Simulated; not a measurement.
# NaCl, r2SCAN: a self-consistent calculation at fixed positions

Program: an electronic-structure code (development build), plane waves with its own PAW datasets. The cell matches entry 9006377 of the Crystallography Open Database, at 1.038 times its volume per atom.

## Input

Lengths are in Å, energies in eV and positions fractional. Keys for the starting density, mixing and convergence are left out.

```yaml
crystal:
  lattice:
    - [0.0, 2.87256983, 2.87256983]
    - [2.87256983, 0.0, 2.87256983]
    - [2.87256983, 2.87256983, 0.0]
  atoms:
    - { symbol: Na, position: [0.0, 0.0, 0.0] }
    - { symbol: Cl, position: [0.5, 0.5, 0.5] }
kpoints:
  mp_grid: { grid: [5, 5, 5], shift: [0.0, 0.0, 0.0] }
magnetization:
  spin_polarized: false
scf:
  occupations: { method: fermi_dirac }
  lower_state_search: "off"
hamiltonian:
  pseudopotentials: { kind: paw }
  xc: r2scan
basis:
  ecutwfc: 500
```

## Result

- Free energy: -2576.3088 eV per cell, -1288.1544 eV per atom (its zero depends on the PAW datasets)
- Energy extrapolated to zero smearing: -2576.3088 eV per cell
- Valence electrons: 16
- k-points at the start of the run: 10
- Spin: not polarised

Electrons near each atom are the smooth valence density's integral over a sphere (radii in Å: Na 1.40, Cl 1.28). The spheres may overlap, only waves up to 11 Å⁻¹ are summed, and the values aren't ionic charges.

| Atom | Electrons |
|---|---|
| Na 1 | 8.21 |
| Cl 2 | 6.24 |

Long-wave Fourier components of the smooth valence density, as its integral over the cell times exp(-iG·r), in electrons:

| h k l | d, Å | Re | Im |
|---|---|---|---|
| 0 0 1 | 3.317 | 2.84 | 0.00 |
| 0 1 0 | 3.317 | 2.84 | 0.00 |
| 1 0 0 | 3.317 | 2.84 | 0.00 |
| 1 1 1 | 3.317 | 2.84 | 0.00 |
| 0 1 1 | 2.873 | 9.86 | 0.00 |
| 1 0 1 | 2.873 | 9.86 | 0.00 |
| 1 1 0 | 2.873 | 9.86 | 0.00 |
| 0 1 -1 | 2.031 | 6.84 | 0.00 |
| 1 0 -1 | 2.031 | 6.84 | 0.00 |
| 1 1 2 | 2.031 | 6.84 | 0.00 |
| 1 2 1 | 2.031 | 6.84 | 0.00 |
| 1 -1 0 | 2.031 | 6.84 | 0.00 |
| 2 1 1 | 2.031 | 6.84 | 0.00 |
| 0 1 2 | 1.732 | 4.03 | 0.00 |

This state isn't known to be the ground state.
